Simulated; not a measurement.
# Au2Cu2Se10K2, PBE: a self-consistent calculation at fixed positions

Program: an electronic-structure code (development build), plane waves with its own PAW datasets. The cell is a known structure type with other elements put in, then strained and with its atoms displaced. It was generated, and needn't be a real material.

## Input

Lengths are in Å, energies in eV and positions fractional. Keys for the starting density, mixing and convergence are left out.

```yaml
crystal:
  lattice:
    - [6.27274, 0.091679, 0.014717]
    - [0.108434, 7.496606, -0.078424]
    - [-1.924008, -0.121844, 8.710661]
  atoms:
    - { symbol: Au, position: [0.500865, 0.00845, 0.494753] }
    - { symbol: Au, position: [0.520351, 0.497017, 0.52698] }
    - { symbol: Cu, position: [0.130147, 0.262043, 0.600574] }
    - { symbol: Cu, position: [0.876002, 0.728045, 0.406237] }
    - { symbol: Se, position: [0.709888, 0.241496, 0.641327] }
    - { symbol: Se, position: [0.289705, 0.759588, 0.372848] }
    - { symbol: Se, position: [0.717838, 0.235062, 0.878229] }
    - { symbol: Se, position: [0.283587, 0.75354, 0.096455] }
    - { symbol: Se, position: [0.017012, 0.755915, 0.653353] }
    - { symbol: Se, position: [0.96734, 0.234135, 0.338557] }
    - { symbol: Se, position: [0.29653, 0.999957, 0.704293] }
    - { symbol: Se, position: [0.649102, 0.484058, 0.270413] }
    - { symbol: Se, position: [0.691429, 0.998608, 0.286871] }
    - { symbol: Se, position: [0.341706, 0.523107, 0.724454] }
    - { symbol: K, position: [0.286032, 0.256298, 0.064731] }
    - { symbol: K, position: [0.750667, 0.744755, 0.965769] }
kpoints:
  mp_grid: { grid: [3, 3, 2], shift: [0.0, 0.5, 0.0] }
magnetization:
  spin_polarized: false
scf:
  occupations: { method: gaussian, width: 0.0616 }
  lower_state_search: "off"
hamiltonian:
  pseudopotentials: { kind: paw }
  xc: pbe
basis:
  ecutwfc: 420
```

## Result

- Free energy: -97317.4172 eV per cell, -6082.3386 eV per atom (its zero depends on the PAW datasets)
- Energy extrapolated to zero smearing: -97317.4081 eV per cell
- Valence electrons: 254
- k-points at the start of the run: 10
- Spin: not polarised

Electrons near each atom are the smooth valence density's integral over a sphere (radii in Å: Au 1.40, Cu 1.40, Se 1.40, K 1.40). The spheres may overlap, only waves up to 11 Å⁻¹ are summed, and the values aren't ionic charges.

| Atom | Electrons |
|---|---|
| Au 1 | 18.12 |
| Au 2 | 18.11 |
| Cu 3 | 18.58 |
| Cu 4 | 18.66 |
| Se 5 | 15.53 |
| Se 6 | 15.06 |
| Se 7 | 15.20 |
| Se 8 | 14.87 |
| Se 9 | 15.01 |
| Se 10 | 14.93 |
| Se 11 | 15.04 |
| Se 12 | 14.96 |
| Se 13 | 15.07 |
| Se 14 | 15.15 |
| K 15 | 7.80 |
| K 16 | 7.81 |

Long-wave Fourier components of the smooth valence density, as its integral over the cell times exp(-iG·r), in electrons:

| h k l | d, Å | Re | Im |
|---|---|---|---|
| 0 0 1 | 8.714 | -75.3 | 3.60 |
| 0 1 0 | 7.493 | 1.22 | -0.42 |
| 1 0 0 | 6.127 | -20.6 | 2.49 |
| 0 1 -1 | 5.742 | -29.3 | 3.80 |
| 0 1 1 | 5.622 | 25.8 | -1.74 |
| 1 0 -1 | 5.605 | -23.9 | -0.99 |
| 1 1 0 | 4.800 | 26.8 | 1.46 |
| 1 -1 0 | 4.689 | -16.5 | -4.33 |
| 1 0 1 | 4.575 | 22.6 | -1.59 |
| 1 1 -1 | 4.567 | 23.6 | -2.73 |
| 1 -1 -1 | 4.414 | -20.3 | 3.86 |
| 0 0 2 | 4.357 | -5.21 | -7.98 |
| 1 0 -2 | 3.973 | 39.3 | -7.08 |
| 1 1 1 | 3.916 | -4.20 | 6.94 |

This state isn't known to be the ground state.
